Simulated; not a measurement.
# F6KVCs2, PBE: a self-consistent calculation at fixed positions

Program: an electronic-structure code (development build), plane waves with its own PAW datasets. The cell is strained, with displaced atoms. It was generated, and needn't be a real material.

## Input

Lengths are in Å, energies in eV and positions fractional. Keys for the starting density, mixing and convergence are left out.

```yaml
crystal:
  lattice:
    - [0.021224, 4.532302, 4.690534]
    - [4.570279, 0.068583, 4.643175]
    - [4.640015, 4.55468, -0.001154]
  atoms:
    - { symbol: F, position: [0.775707, 0.223754, 0.20792] }
    - { symbol: F, position: [0.214898, 0.79055, 0.203357] }
    - { symbol: F, position: [0.207155, 0.794377, 0.779585] }
    - { symbol: F, position: [0.79004, 0.213756, 0.788543] }
    - { symbol: F, position: [0.214435, 0.200913, 0.790378] }
    - { symbol: F, position: [0.782207, 0.801988, 0.209344] }
    - { symbol: K, position: [0.49316, 0.504283, 0.492607] }
    - { symbol: V, position: [0.999019, 0.002114, 0.007009] }
    - { symbol: Cs, position: [0.244775, 0.257691, 0.25488] }
    - { symbol: Cs, position: [0.754143, 0.74443, 0.747422] }
kpoints:
  mp_grid: { grid: [4, 4, 4], shift: [0.0, 0.0, 0.0] }
magnetization:
  spin_polarized: false
scf:
  occupations: { method: fermi_dirac }
  lower_state_search: "off"
hamiltonian:
  pseudopotentials: { kind: paw }
  xc: pbe
basis:
  ecutwfc: 420
```

## Result

- Free energy: -20653.3204 eV per cell, -2065.3320 eV per atom (its zero depends on the PAW datasets)
- Energy extrapolated to zero smearing: -20653.1324 eV per cell
- Valence electrons: 82
- k-points at the start of the run: 36
- Spin: not polarised

Electrons near each atom are the smooth valence density's integral over a sphere (radii in Å: F 0.96, K 1.40, V 1.40, Cs 1.40). The spheres may overlap, only waves up to 11 Å⁻¹ are summed, and the values aren't ionic charges.

| Atom | Electrons |
|---|---|
| F 1 | 6.71 |
| F 2 | 6.74 |
| F 3 | 6.70 |
| F 4 | 6.72 |
| F 5 | 6.71 |
| F 6 | 6.71 |
| K 7 | 7.86 |
| V 8 | 13.09 |
| Cs 9 | 6.69 |
| Cs 10 | 6.69 |

Long-wave Fourier components of the smooth valence density, as its integral over the cell times exp(-iG·r), in electrons:

| h k l | d, Å | Re | Im |
|---|---|---|---|
| 0 0 1 | 5.335 | 13.1 | -0.55 |
| 1 1 1 | 5.334 | 14.2 | -0.84 |
| 1 0 0 | 5.299 | 12.7 | -0.09 |
| 0 1 0 | 5.227 | 13.3 | -0.20 |
| 1 1 0 | 4.667 | 20.8 | -0.36 |
| 0 1 1 | 4.594 | 20.2 | -0.05 |
| 1 0 1 | 4.508 | 20.5 | 1.49 |
| 1 0 -1 | 3.291 | 12.0 | -0.24 |
| 2 1 1 | 3.259 | 12.2 | 1.24 |
| 1 2 1 | 3.257 | 12.6 | -0.40 |
| 1 1 2 | 3.250 | 12.2 | -1.31 |
| 0 1 -1 | 3.226 | 12.6 | -0.75 |
| 1 -1 0 | 3.186 | 11.5 | -0.29 |
| 2 1 0 | 2.812 | 0.42 | -0.37 |

This state isn't known to be the ground state.
